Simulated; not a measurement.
# Mg15S16, PBE: a self-consistent calculation at fixed positions

Program: an electronic-structure code (development build), plane waves with its own PAW datasets. The cell is a crystal's, with a point defect. It was generated, and needn't be a real material.

## Input

Lengths are in Å, energies in eV and positions fractional. Keys for the starting density, mixing and convergence are left out.

```yaml
crystal:
  lattice:
    - [-5.24950226, 5.24950226, 5.24950226]
    - [5.24950226, -5.24950226, 5.24950226]
    - [5.24950226, 5.24950226, -5.24950226]
  atoms:
    - { symbol: Mg, position: [0.0, 0.25, 0.75] }
    - { symbol: Mg, position: [0.0, 0.5, 0.5] }
    - { symbol: Mg, position: [0.0, 0.75, 0.25] }
    - { symbol: Mg, position: [0.25, 0.0, 0.75] }
    - { symbol: Mg, position: [0.25, 0.25, 0.5] }
    - { symbol: Mg, position: [0.25, 0.5, 0.25] }
    - { symbol: Mg, position: [0.25, 0.75, 0.0] }
    - { symbol: Mg, position: [0.5, 0.0, 0.5] }
    - { symbol: Mg, position: [0.5, 0.25, 0.25] }
    - { symbol: Mg, position: [0.5, 0.5, 0.0] }
    - { symbol: Mg, position: [0.5, 0.75, 0.75] }
    - { symbol: Mg, position: [0.75, 0.0, 0.25] }
    - { symbol: Mg, position: [0.75, 0.25, 0.0] }
    - { symbol: Mg, position: [0.75, 0.5, 0.75] }
    - { symbol: Mg, position: [0.75, 0.75, 0.5] }
    - { symbol: S, position: [0.5, 0.5, 0.5] }
    - { symbol: S, position: [0.5, 0.75, 0.25] }
    - { symbol: S, position: [0.5, 0.0, 0.0] }
    - { symbol: S, position: [0.5, 0.25, 0.75] }
    - { symbol: S, position: [0.75, 0.5, 0.25] }
    - { symbol: S, position: [0.738577885, 0.738577885, 0.0], spin: 0.1667 }
    - { symbol: S, position: [0.738577885, 0.0, 0.738577885], spin: 0.1667 }
    - { symbol: S, position: [0.75, 0.25, 0.5] }
    - { symbol: S, position: [0.0, 0.5, 0.0] }
    - { symbol: S, position: [0.0, 0.738577885, 0.738577885], spin: 0.1667 }
    - { symbol: S, position: [0.0, 0.0, 0.5] }
    - { symbol: S, position: [0.0, 0.261422115, 0.261422115], spin: 0.1667 }
    - { symbol: S, position: [0.25, 0.5, 0.75] }
    - { symbol: S, position: [0.25, 0.75, 0.5] }
    - { symbol: S, position: [0.261422115, 0.0, 0.261422115], spin: 0.1667 }
    - { symbol: S, position: [0.261422115, 0.261422115, 0.0], spin: 0.1667 }
kpoints:
  mp_grid: { grid: [3, 3, 3], shift: [0.5, 0.5, 0.5] }
magnetization:
  spin_polarized: true
scf:
  occupations: { method: gaussian, width: 0.0572 }
hamiltonian:
  pseudopotentials: { kind: paw }
  xc: pbe
basis:
  ecutwfc: 420
total_charge: -1
```

## Result

- Free energy: -43325.0958 eV per cell, -1397.5837 eV per atom (its zero depends on the PAW datasets)
- Energy extrapolated to zero smearing: -43325.0745 eV per cell
- Valence electrons: 247
- k-points at the start of the run: 4
- Spin: collinear, with every site's spin moment under 0.01 μB

Electrons near each atom are the smooth valence density's integral over a sphere (radii in Å: Mg 1.40, S 1.32). The spheres may overlap, only waves up to 11 Å⁻¹ are summed, and the values aren't ionic charges.

| Atom | Electrons |
|---|---|
| Mg 1 | 8.97 |
| Mg 2 | 9.10 |
| Mg 3 | 8.97 |
| Mg 4 | 8.97 |
| Mg 5 | 8.97 |
| Mg 6 | 8.97 |
| Mg 7 | 8.97 |
| Mg 8 | 9.10 |
| Mg 9 | 8.97 |
| Mg 10 | 9.10 |
| Mg 11 | 8.97 |
| Mg 12 | 8.97 |
| Mg 13 | 8.97 |
| Mg 14 | 8.97 |
| Mg 15 | 8.97 |
| S 16 | 5.46 |
| S 17 | 5.46 |
| S 18 | 5.46 |
| S 19 | 5.46 |
| S 20 | 5.46 |
| S 21 | 5.41 |
| S 22 | 5.41 |
| S 23 | 5.46 |
| S 24 | 5.46 |
| S 25 | 5.41 |
| S 26 | 5.46 |
| S 27 | 5.41 |
| S 28 | 5.46 |
| S 29 | 5.46 |
| S 30 | 5.41 |
| S 31 | 5.41 |

Long-wave Fourier components of the smooth valence density, as its integral over the cell times exp(-iG·r), in electrons:

| h k l | d, Å | Re | Im |
|---|---|---|---|
| 1 0 -1 | 7.424 | -10.6 | 0.00 |
| 1 -1 0 | 7.424 | -10.6 | 0.00 |
| 0 0 1 | 7.424 | -10.6 | 0.00 |
| 0 1 0 | 7.424 | -10.6 | 0.00 |
| 0 1 -1 | 7.424 | -10.6 | 0.00 |
| 1 0 0 | 7.424 | -10.6 | 0.00 |
| 1 1 -1 | 5.250 | -8.16 | 0.00 |
| 1 -1 1 | 5.250 | -8.16 | 0.00 |
| 1 -1 -1 | 5.250 | -8.16 | 0.00 |
| 2 -1 -1 | 4.286 | -9.19 | 0.00 |
| 0 1 1 | 4.286 | -9.19 | 0.00 |
| 0 1 -2 | 4.286 | -9.19 | 0.00 |
| 1 0 -2 | 4.286 | -9.19 | 0.00 |
| 1 1 -2 | 4.286 | -9.19 | 0.00 |

This state isn't known to be the ground state.
